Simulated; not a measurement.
# BO2H2, a composed functional: a self-consistent calculation at fixed positions

Program: an electronic-structure code (development build), plane waves with its own PAW datasets. The cell is a known structure type with other elements put in, then strained and with its atoms displaced. It was generated, and needn't be a real material.

## Input

Lengths are in Å, energies in eV and positions fractional. Keys for the starting density, mixing and convergence are left out.

```yaml
crystal:
  lattice:
    - [3.019843, 0.029002, -0.001983]
    - [-1.484805, 2.586814, -0.026386]
    - [-0.002989, -0.047646, 4.536449]
  atoms:
    - { symbol: B, position: [0.996916, 0.991745, 0.998533] }
    - { symbol: O, position: [0.337003, 0.662355, 0.77592] }
    - { symbol: O, position: [0.668828, 0.338332, 0.222677] }
    - { symbol: H, position: [0.349772, 0.628713, 0.582188] }
    - { symbol: H, position: [0.645914, 0.362731, 0.422854] }
kpoints:
  mp_grid: { grid: [7, 7, 4], shift: [0.5, 0.5, 0.5] }
magnetization:
  spin_polarized: false
scf:
  occupations: { method: fermi_dirac }
  lower_state_search: "off"
hamiltonian:
  pseudopotentials: { kind: paw }
  xc:
    exchange: { pbe: { weight: 1.0, kappa: 0.677, mu: 0.245 } }
    correlation: pbesol
basis:
  ecutwfc: 420
```

## Result

- Free energy: -1323.8223 eV per cell, -264.7645 eV per atom (its zero depends on the PAW datasets)
- Energy extrapolated to zero smearing: -1323.7919 eV per cell
- Valence electrons: 17
- k-points at the start of the run: 98
- Spin: not polarised

Electrons near each atom are the smooth valence density's integral over a sphere (radii in Å: B 1.15, O 0.95, H 0.66). The spheres may overlap, only waves up to 11 Å⁻¹ are summed, and the values aren't ionic charges.

| Atom | Electrons |
|---|---|
| B 1 | 2.18 |
| O 2 | 5.86 |
| O 3 | 5.83 |
| H 4 | 1.30 |
| H 5 | 1.21 |

Long-wave Fourier components of the smooth valence density, as its integral over the cell times exp(-iG·r), in electrons:

| h k l | d, Å | Re | Im |
|---|---|---|---|
| 0 0 1 | 4.536 | 2.45 | 0.05 |
| 1 0 0 | 2.633 | -3.76 | 0.07 |
| 0 1 0 | 2.600 | -3.96 | 0.03 |
| 1 -1 0 | 2.590 | -3.08 | 0.05 |
| 1 0 -1 | 2.289 | -5.97 | 0.16 |
| 0 1 -1 | 2.277 | 6.69 | 0.01 |
| 0 0 2 | 2.268 | -5.83 | -0.06 |
| 1 0 1 | 2.266 | 6.74 | -0.07 |
| 1 -1 1 | 2.258 | -6.31 | 0.07 |
| 1 -1 -1 | 2.240 | 6.64 | -0.13 |
| 0 1 1 | 2.236 | -5.71 | 0.01 |
| 1 0 -2 | 1.728 | 1.38 | -0.02 |
| 0 1 -2 | 1.727 | 3.33 | -0.08 |
| 1 -1 2 | 1.714 | 1.36 | -0.03 |

This state isn't known to be the ground state.
